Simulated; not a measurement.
# Se7Mo2Ag3, r2SCAN: a self-consistent calculation at fixed positions

Program: an electronic-structure code (development build), plane waves with its own PAW datasets. The cell is a stack of two films. It was generated, and needn't be a real material.

## Input

Lengths are in Å, energies in eV and positions fractional. Keys for the starting density, mixing and convergence are left out.

```yaml
crystal:
  lattice:
    - [3.543321, 0.034968, -0.060691]
    - [1.801943, 3.19293, -0.061127]
    - [-0.380073, -0.222587, 22.900152]
  atoms:
    - { symbol: Se, position: [0.429885, 0.273991, 0.289267] }
    - { symbol: Se, position: [0.7779, 0.541079, 0.05569] }
    - { symbol: Se, position: [0.48994, 0.252928, 0.404692] }
    - { symbol: Se, position: [0.777673, 0.598606, 0.179312] }
    - { symbol: Mo, position: [0.48149, 0.254893, 0.122125] }
    - { symbol: Mo, position: [0.761, 0.629474, 0.35292] }
    - { symbol: Ag, position: [0.852859, 0.596061, 0.527986] }
    - { symbol: Ag, position: [0.188985, 0.910364, 0.703638] }
    - { symbol: Ag, position: [0.514082, 0.249832, 0.876602] }
    - { symbol: Se, position: [0.186166, 0.88492, 0.574645] }
    - { symbol: Se, position: [0.550142, 0.234041, 0.752915] }
    - { symbol: Se, position: [0.84334, 0.600612, 0.920085] }
kpoints:
  mp_grid: { grid: [6, 6, 1], shift: [0.5, 0.0, 0.5] }
magnetization:
  spin_polarized: false
scf:
  occupations: { method: fermi_dirac }
  lower_state_search: "off"
hamiltonian:
  pseudopotentials: { kind: paw }
  xc: r2scan
basis:
  ecutwfc: 500
```

## Result

- Free energy: -71091.3095 eV per cell, -5924.2758 eV per atom (its zero depends on the PAW datasets)
- Energy extrapolated to zero smearing: -71091.1892 eV per cell
- Valence electrons: 197
- k-points at the start of the run: 18
- Spin: not polarised

Electrons near each atom are the smooth valence density's integral over a sphere (radii in Å: Se 1.40, Mo 1.40, Ag 1.40). The spheres may overlap, only waves up to 11 Å⁻¹ are summed, and the values aren't ionic charges.

| Atom | Electrons |
|---|---|
| Se 1 | 15.25 |
| Se 2 | 15.14 |
| Se 3 | 15.53 |
| Se 4 | 15.37 |
| Mo 5 | 12.82 |
| Mo 6 | 13.01 |
| Ag 7 | 18.42 |
| Ag 8 | 18.33 |
| Ag 9 | 18.45 |
| Se 10 | 15.41 |
| Se 11 | 15.29 |
| Se 12 | 15.39 |

Long-wave Fourier components of the smooth valence density, as its integral over the cell times exp(-iG·r), in electrons:

| h k l | d, Å | Re | Im |
|---|---|---|---|
| 0 0 1 | 22.887 | -4.09 | 0.49 |
| 0 0 2 | 11.444 | -4.81 | 2.34 |
| 0 0 3 | 7.629 | -6.44 | -1.64 |
| 0 0 4 | 5.722 | -17.9 | -5.75 |
| 0 0 5 | 4.577 | -35.6 | 39.9 |
| 0 0 6 | 3.814 | -29.1 | -48.9 |
| 0 0 7 | 3.270 | 20.2 | -14.2 |
| 0 1 0 | 3.175 | -27.1 | -11.0 |
| 0 1 -1 | 3.153 | -13.0 | -39.2 |
| 0 1 1 | 3.136 | -23.7 | 16.1 |
| 1 1 0 | 3.118 | -22.0 | 10.3 |
| 1 1 -1 | 3.106 | -11.3 | -27.5 |
| 0 1 -2 | 3.074 | -48.2 | 30.0 |
| 1 1 1 | 3.074 | -11.8 | 28.5 |

This state isn't known to be the ground state.
